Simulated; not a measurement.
# O6Ti2Hg2, PBEsol: a self-consistent calculation at fixed positions

Program: an electronic-structure code (development build), plane waves with its own PAW datasets. The cell is strained, with displaced atoms. It was generated, and needn't be a real material.

## Input

Lengths are in Å, energies in eV and positions fractional. Keys for the starting density, mixing and convergence are left out.

```yaml
crystal:
  lattice:
    - [2.72658, 4.768762, 0.020222]
    - [-2.659834, 4.730226, -0.078416]
    - [-2.598913, 1.535564, 4.399692]
  atoms:
    - { symbol: O, position: [0.662981, 0.060322, 0.774467] }
    - { symbol: O, position: [0.308151, 0.838835, 0.832993] }
    - { symbol: O, position: [0.855157, 0.470509, 0.774855] }
    - { symbol: O, position: [0.778848, 0.134801, 0.25013] }
    - { symbol: O, position: [0.330783, 0.933358, 0.234818] }
    - { symbol: O, position: [0.197429, 0.451194, 0.253645] }
    - { symbol: Ti, position: [0.012592, 0.989637, 0.04067] }
    - { symbol: Ti, position: [0.492285, 0.977771, 0.50856] }
    - { symbol: Hg, position: [0.245694, 0.496511, 0.743871] }
    - { symbol: Hg, position: [0.752835, 0.494116, 0.261888] }
kpoints:
  mp_grid: { grid: [4, 5, 4], shift: [0.5, 0.0, 0.0] }
magnetization:
  spin_polarized: false
scf:
  occupations: { method: fermi_dirac }
  lower_state_search: "off"
hamiltonian:
  pseudopotentials: { kind: paw }
  xc: pbesol
basis:
  ecutwfc: 420
```

## Result

- Free energy: -35651.1796 eV per cell, -3565.1180 eV per atom (its zero depends on the PAW datasets)
- Energy extrapolated to zero smearing: -35651.1795 eV per cell
- Valence electrons: 100
- k-points at the start of the run: 40
- Spin: not polarised

Electrons near each atom are the smooth valence density's integral over a sphere (radii in Å: O 0.95, Ti 1.40, Hg 1.40). The spheres may overlap, only waves up to 11 Å⁻¹ are summed, and the values aren't ionic charges.

| Atom | Electrons |
|---|---|
| O 1 | 5.60 |
| O 2 | 5.64 |
| O 3 | 5.66 |
| O 4 | 5.78 |
| O 5 | 5.75 |
| O 6 | 5.64 |
| Ti 7 | 12.07 |
| Ti 8 | 11.70 |
| Hg 9 | 18.52 |
| Hg 10 | 18.77 |

Long-wave Fourier components of the smooth valence density, as its integral over the cell times exp(-iG·r), in electrons:

| h k l | d, Å | Re | Im |
|---|---|---|---|
| 1 1 0 | 4.493 | 0.51 | -3.85 |
| 1 0 0 | 4.481 | -0.60 | -1.86 |
| 0 0 1 | 4.456 | 2.59 | -2.48 |
| 0 1 1 | 4.344 | -1.08 | -1.49 |
| 0 1 0 | 3.890 | -7.19 | -0.98 |
| 1 1 1 | 3.848 | -7.21 | -5.46 |
| 1 0 -1 | 3.805 | -5.45 | 1.54 |
| 1 0 1 | 2.760 | 28.2 | -4.65 |
| 1 1 -1 | 2.750 | 33.0 | 3.43 |
| 2 1 0 | 2.746 | 28.2 | 3.85 |
| 1 2 1 | 2.712 | 22.2 | -0.57 |
| 1 -1 -1 | 2.692 | 26.6 | 3.52 |
| 0 1 2 | 2.667 | 29.3 | 1.21 |
| 0 1 -1 | 2.358 | 5.54 | 3.01 |

This state isn't known to be the ground state.
